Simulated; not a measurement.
# CdCl2, r2SCAN: a self-consistent calculation at fixed positions

Program: an electronic-structure code (development build), plane waves with its own PAW datasets. The cell is a known structure type with other elements put in, at an estimated volume. It was generated, and needn't be a real material.

## Input

Lengths are in Å, energies in eV and positions fractional. Keys for the starting density, mixing and convergence are left out.

```yaml
crystal:
  lattice:
    - [0.0, 3.175106, 3.175106]
    - [3.175106, 0.0, 3.175106]
    - [3.175106, 3.175106, 0.0]
  atoms:
    - { symbol: Cd, position: [0.0, 0.0, 0.0] }
    - { symbol: Cl, position: [0.25, 0.25, 0.25] }
    - { symbol: Cl, position: [0.75, 0.75, 0.75] }
kpoints:
  mp_grid: { grid: [5, 5, 5], shift: [0.0, 0.0, 0.0] }
magnetization:
  spin_polarized: false
scf:
  occupations: { method: fermi_dirac }
  lower_state_search: "off"
hamiltonian:
  pseudopotentials: { kind: paw }
  xc: r2scan
basis:
  ecutwfc: 500
```

## Result

- Free energy: -10438.6024 eV per cell, -3479.5341 eV per atom (its zero depends on the PAW datasets)
- Energy extrapolated to zero smearing: -10438.6024 eV per cell
- Valence electrons: 34
- k-points at the start of the run: 10
- Spin: not polarised

Electrons near each atom are the smooth valence density's integral over a sphere (radii in Å: Cd 1.40, Cl 1.28). The spheres may overlap, only waves up to 11 Å⁻¹ are summed, and the values aren't ionic charges.

| Atom | Electrons |
|---|---|
| Cd 1 | 18.47 |
| Cl 2 | 6.28 |
| Cl 3 | 6.28 |

Long-wave Fourier components of the smooth valence density, as the integral over the cell of the density times exp(-iG·r), in electrons:

| h k l | d, Å | Re | Im |
|---|---|---|---|
| 0 0 1 | 3.666 | 15.0 | 0.00 |
| 0 1 0 | 3.666 | 15.0 | 0.00 |
| 1 0 0 | 3.666 | 15.0 | 0.00 |
| 1 1 1 | 3.666 | 15.0 | 0.00 |
| 0 1 1 | 3.175 | 6.25 | 0.00 |
| 1 0 1 | 3.175 | 6.25 | 0.00 |
| 1 1 0 | 3.175 | 6.25 | 0.00 |
| 0 1 -1 | 2.245 | 14.6 | 0.00 |
| 1 0 -1 | 2.245 | 14.6 | 0.00 |
| 1 1 2 | 2.245 | 14.6 | 0.00 |
| 1 2 1 | 2.245 | 14.6 | 0.00 |
| 1 -1 0 | 2.245 | 14.6 | 0.00 |
| 2 1 1 | 2.245 | 14.6 | 0.00 |
| 0 1 2 | 1.915 | 8.82 | 0.00 |

This state isn't known to be the ground state.
